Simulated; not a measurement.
# La2Co2O3Se2, r2SCAN: a self-consistent calculation at fixed positions

Program: an electronic-structure code (development build), plane waves with its own PAW datasets. The cell is strained, with displaced atoms. It was generated, and needn't be a real material.

## Input

Lengths are in Å, energies in eV and positions fractional. Keys for the starting density, mixing and convergence are left out.

```yaml
crystal:
  lattice:
    - [0.004088, 4.009924, -0.011972]
    - [3.995842, 0.004088, -0.006116]
    - [2.01381, 2.034107, -9.01505]
  atoms:
    - { symbol: La, position: [0.677396, 0.698123, 0.626374] }
    - { symbol: La, position: [0.277659, 0.342389, 0.384801] }
    - { symbol: Co, position: [0.963765, 0.462847, 0.016855] }
    - { symbol: Co, position: [0.490774, 0.999634, 0.994755] }
    - { symbol: O, position: [0.255461, 0.707395, 0.515477] }
    - { symbol: O, position: [0.744719, 0.283778, 0.504887] }
    - { symbol: O, position: [0.486593, 0.509701, 0.995132] }
    - { symbol: Se, position: [0.118799, 0.093811, 0.807249] }
    - { symbol: Se, position: [0.894289, 0.910016, 0.186493] }
kpoints:
  mp_grid: { grid: [5, 5, 2], shift: [0.0, 0.0, 0.0] }
magnetization:
  spin_polarized: false
scf:
  occupations: { method: fermi_dirac, width: 0.1428 }
  lower_state_search: "off"
hamiltonian:
  pseudopotentials: { kind: paw }
  xc: r2scan
basis:
  ecutwfc: 500
```

## Result

- Free energy: -35463.3895 eV per cell, -3940.3766 eV per atom (its zero depends on the PAW datasets)
- Energy extrapolated to zero smearing: -35463.2426 eV per cell
- Valence electrons: 106
- k-points at the start of the run: 26
- Spin: not polarised

Electrons near each atom are the smooth valence density's integral over a sphere (radii in Å: La 1.40, Co 1.39, O 0.95, Se 1.40). The spheres may overlap, only waves up to 11 Å⁻¹ are summed, and the values aren't ionic charges.

| Atom | Electrons |
|---|---|
| La 1 | 8.45 |
| La 2 | 8.47 |
| Co 3 | 16.61 |
| Co 4 | 16.63 |
| O 5 | 5.88 |
| O 6 | 5.86 |
| O 7 | 5.69 |
| Se 8 | 15.13 |
| Se 9 | 15.18 |

Long-wave Fourier components of the smooth valence density, as its integral over the cell times exp(-iG·r), in electrons:

| h k l | d, Å | Re | Im |
|---|---|---|---|
| 0 0 1 | 9.006 | 24.1 | 0.48 |
| 0 0 2 | 4.503 | 26.2 | -3.99 |
| 1 0 1 | 3.919 | 12.9 | -1.22 |
| 1 0 0 | 3.909 | 9.85 | 0.62 |
| 0 1 1 | 3.904 | 14.3 | -0.50 |
| 0 1 0 | 3.898 | 8.88 | -2.59 |
| 1 0 2 | 3.344 | 0.83 | -1.35 |
| 0 1 2 | 3.331 | -3.73 | -1.00 |
| 1 0 -1 | 3.325 | -4.71 | 5.64 |
| 0 1 -1 | 3.322 | 2.91 | -4.82 |
| 0 0 3 | 3.002 | 5.26 | -2.31 |
| 1 1 1 | 2.833 | 0.20 | -5.73 |
| 1 -1 0 | 2.828 | -0.89 | 1.58 |
| 1 1 2 | 2.708 | -6.48 | -4.81 |

This state isn't known to be the ground state.
